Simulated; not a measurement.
# Cs2Gd2Zn2Se6Pd, PBE: a self-consistent calculation at fixed positions

Program: an electronic-structure code (development build), plane waves with its own PAW datasets. The cell is a crystal's, with a point defect. It was generated, and needn't be a real material.

## Input

Lengths are in Å, energies in eV and positions fractional. Keys for the starting density, mixing and convergence are left out.

```yaml
crystal:
  lattice:
    - [4.189227, 0.058416, -0.072174]
    - [1.984148, -8.041615, 0.153962]
    - [0.190615, 0.265428, -11.235254]
  atoms:
    - { symbol: Cs, position: [0.753095, 0.53824, 0.754159] }
    - { symbol: Cs, position: [0.198555, 0.49162, 0.249117] }
    - { symbol: Gd, position: [0.966538, 0.014481, 0.011381] }
    - { symbol: Gd, position: [0.990499, 0.018641, 0.497495] }
    - { symbol: Zn, position: [0.426745, 0.082797, 0.743232] }
    - { symbol: Zn, position: [0.545302, 0.918426, 0.249322] }
    - { symbol: Se, position: [0.385964, 0.237927, 0.945101] }
    - { symbol: Se, position: [0.627449, 0.76785, 0.442551] }
    - { symbol: Se, position: [0.638961, 0.747047, 0.054789] }
    - { symbol: Se, position: [0.360971, 0.236201, 0.558887] }
    - { symbol: Se, position: [0.047051, 0.901414, 0.74932] }
    - { symbol: Se, position: [0.981137, 0.10325, 0.236276] }
    - { symbol: Pd, position: [0.945834, 0.338877, 0.476097] }
kpoints:
  mp_grid: { grid: [5, 3, 2], shift: [0.5, 0.5, 0.0] }
magnetization:
  spin_polarized: false
scf:
  occupations: { method: fermi_dirac }
  lower_state_search: "off"
hamiltonian:
  pseudopotentials: { kind: paw }
  xc: pbe
basis:
  ecutwfc: 420
```

## Result

- Free energy: -76430.3606 eV per cell, -5879.2585 eV per atom (its zero depends on the PAW datasets)
- Energy extrapolated to zero smearing: -76429.4880 eV per cell
- Valence electrons: 192
- k-points at the start of the run: 16
- Spin: not polarised

Electrons near each atom are the smooth valence density's integral over a sphere (radii in Å: Cs 1.40, Gd 1.40, Zn 1.40, Se 1.40, Pd 1.40). The spheres may overlap, only waves up to 11 Å⁻¹ are summed, and the values aren't ionic charges.

| Atom | Electrons |
|---|---|
| Cs 1 | 6.69 |
| Cs 2 | 6.70 |
| Gd 3 | 15.84 |
| Gd 4 | 15.91 |
| Zn 5 | 11.26 |
| Zn 6 | 11.23 |
| Se 7 | 15.05 |
| Se 8 | 15.02 |
| Se 9 | 15.00 |
| Se 10 | 15.78 |
| Se 11 | 15.07 |
| Se 12 | 15.15 |
| Pd 13 | 17.70 |

Long-wave Fourier components of the smooth valence density, as its integral over the cell times exp(-iG·r), in electrons:

| h k l | d, Å | Re | Im |
|---|---|---|---|
| 0 0 1 | 11.221 | -15.9 | -3.91 |
| 0 1 0 | 8.062 | 56.6 | -16.6 |
| 0 1 -1 | 6.696 | -2.68 | 12.9 |
| 0 1 1 | 6.408 | 16.5 | 14.2 |
| 0 0 2 | 5.611 | 26.1 | -0.45 |
| 0 1 -2 | 4.709 | -6.87 | -9.75 |
| 0 1 2 | 4.508 | -4.96 | -21.0 |
| 1 0 0 | 4.078 | 12.6 | 5.37 |
| 0 2 0 | 4.031 | -5.33 | 3.47 |
| 1 1 0 | 4.026 | -15.5 | -17.0 |
| 1 0 1 | 3.888 | 4.11 | -4.84 |
| 0 2 -1 | 3.851 | 7.14 | -14.9 |
| 1 1 1 | 3.814 | -11.9 | 16.5 |
| 1 0 -1 | 3.780 | -29.3 | 4.05 |

This state isn't known to be the ground state.
